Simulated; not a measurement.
# Sn3Rh3Hf3, PBE: a self-consistent calculation at fixed positions

Program: an electronic-structure code (development build), plane waves with its own PAW datasets. The cell is a known structure type with other elements put in, then strained and with its atoms displaced. It was generated, and needn't be a real material.

## Input

Lengths are in Å, energies in eV and positions fractional. Keys for the starting density, mixing and convergence are left out.

```yaml
crystal:
  lattice:
    - [3.599934, 6.423706, -0.047745]
    - [-3.709711, 6.487086, -0.04664]
    - [-0.000541, -0.026679, 3.602171]
  atoms:
    - { symbol: Sn, position: [0.70646, 0.29111, 0.504417] }
    - { symbol: Sn, position: [0.2436, 0.040868, 0.493074] }
    - { symbol: Sn, position: [0.974781, 0.738746, 0.530654] }
    - { symbol: Rh, position: [0.341764, 0.317097, 0.486191] }
    - { symbol: Rh, position: [0.658919, 0.669082, 0.489205] }
    - { symbol: Hf, position: [0.442082, 0.576247, 0.907112] }
    - { symbol: Hf, position: [0.571708, 0.014425, 0.985366] }
    - { symbol: Hf, position: [0.015936, 0.409502, 0.057171] }
    - { symbol: Rh, position: [0.000513, 0.980822, 0.009747] }
kpoints:
  mp_grid: { grid: [3, 3, 5], shift: [0.0, 0.5, 0.5] }
magnetization:
  spin_polarized: false
scf:
  occupations: { method: fermi_dirac }
  lower_state_search: "off"
hamiltonian:
  pseudopotentials: { kind: paw }
  xc: pbe
basis:
  ecutwfc: 420
```

## Result

- Free energy: -84449.2157 eV per cell, -9383.2462 eV per atom (its zero depends on the PAW datasets)
- Energy extrapolated to zero smearing: -84449.1556 eV per cell
- Valence electrons: 171
- k-points at the start of the run: 23
- Spin: not polarised

Electrons near each atom are the smooth valence density's integral over a sphere (radii in Å: Sn 1.40, Rh 1.40, Hf 1.40). The spheres may overlap, only waves up to 11 Å⁻¹ are summed, and the values aren't ionic charges.

| Atom | Electrons |
|---|---|
| Sn 1 | 12.65 |
| Sn 2 | 12.58 |
| Sn 3 | 12.55 |
| Rh 4 | 16.65 |
| Rh 5 | 16.51 |
| Hf 6 | 24.09 |
| Hf 7 | 23.96 |
| Hf 8 | 23.98 |
| Rh 9 | 16.38 |

Long-wave Fourier components of the smooth valence density, as its integral over the cell times exp(-iG·r), in electrons:

| h k l | d, Å | Re | Im |
|---|---|---|---|
| 1 1 0 | 6.454 | -11.2 | 0.09 |
| 0 1 0 | 6.407 | -7.93 | -5.39 |
| 1 0 0 | 6.314 | -11.8 | 0.98 |
| 1 2 0 | 3.736 | -0.87 | 23.9 |
| 2 1 0 | 3.680 | -4.92 | -6.03 |
| 1 -1 0 | 3.654 | 11.9 | 7.33 |
| 0 0 1 | 3.602 | 13.2 | 4.65 |
| 2 2 0 | 3.227 | 30.1 | -3.76 |
| 0 2 0 | 3.204 | 24.7 | -1.30 |
| 1 1 -1 | 3.165 | 6.56 | -12.5 |
| 2 0 0 | 3.157 | 36.5 | -8.24 |
| 0 1 -1 | 3.149 | 15.4 | 2.36 |
| 1 0 -1 | 3.139 | 2.56 | 14.9 |
| 0 1 1 | 3.131 | -3.43 | -2.24 |

This state isn't known to be the ground state.
